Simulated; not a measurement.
# P2Se2U2, a composed functional: a self-consistent calculation at fixed positions

Program: an electronic-structure code (development build), plane waves with its own PAW datasets. The cell matches entry 9008342 of the Crystallography Open Database, at 1.013 times its volume per atom.

## Input

Lengths are in Å, energies in eV and positions fractional. Keys for the starting density, mixing and convergence are left out.

```yaml
crystal:
  lattice:
    - [3.968585, 0.0, 0.0]
    - [0.0, 3.968585, 0.0]
    - [0.0, 0.0, 8.22143]
  atoms:
    - { symbol: P, position: [0.0, 0.0, 0.0] }
    - { symbol: P, position: [0.5, 0.5, 0.0] }
    - { symbol: Se, position: [0.5, 0.0, 0.6435] }
    - { symbol: Se, position: [0.0, 0.5, 0.3565] }
    - { symbol: U, position: [0.5, 0.0, 0.261] }
    - { symbol: U, position: [0.0, 0.5, 0.739] }
kpoints:
  mp_grid: { grid: [3, 3, 1], shift: [0, 0, 0] }
magnetization:
  spin_polarized: false
scf:
  occupations: { method: fermi_dirac }
hamiltonian:
  pseudopotentials: { kind: paw }
  xc:
    exchange: hjs_pbesol
    correlation: pbesol
    exx: { coeff: 0.185, omega: 0.155 }
basis:
  ecutwfc: 420
```

## Result

The hybrid ran on the mesh above. Its free energy and density were then corrected to a 5×5×3 mesh, by adding the change that a PBEsol run showed between the two meshes.

- Free energy: -40242.5621 eV per cell, -6707.0937 eV per atom (its zero depends on the PAW datasets)
- Valence electrons: 70
- Spin: not polarised

Electrons near each atom are the smooth valence density's integral over a sphere (radii in Å: P 1.39, Se 1.40, U 1.40). The spheres may overlap, only waves up to 11 Å⁻¹ are summed, and the values aren't ionic charges.

| Atom | Electrons |
|---|---|
| P 1 | 4.44 |
| P 2 | 4.44 |
| Se 3 | 15.20 |
| Se 4 | 15.20 |
| U 5 | 10.79 |
| U 6 | 10.79 |

Long-wave Fourier components of the smooth valence density, as the integral over the cell of the density times exp(-iG·r), in electrons:

| h k l | d, Å | Re | Im |
|---|---|---|---|
| 0 0 1 | 8.221 | -11.6 | 0.00 |
| 0 0 2 | 4.111 | -16.3 | 0.00 |
| 0 1 1 | 3.574 | 0.00 | 5.04 |
| 0 1 -1 | 3.574 | 0.00 | -5.04 |
| 1 0 1 | 3.574 | 0.00 | -5.04 |
| 1 0 -1 | 3.574 | 0.00 | 5.04 |
| 0 1 2 | 2.855 | 0.00 | -19.3 |
| 0 1 -2 | 2.855 | 0.00 | 19.3 |
| 1 0 2 | 2.855 | 0.00 | 19.3 |
| 1 0 -2 | 2.855 | 0.00 | -19.3 |
| 1 1 0 | 2.806 | -27.3 | 0.00 |
| 1 -1 0 | 2.806 | -27.3 | 0.00 |
| 0 0 3 | 2.740 | 23.0 | 0.00 |
| 1 1 1 | 2.656 | 15.5 | 0.00 |

A later search on this cell and these settings reached a state 67 meV per atom lower, so the state above isn't the ground state.
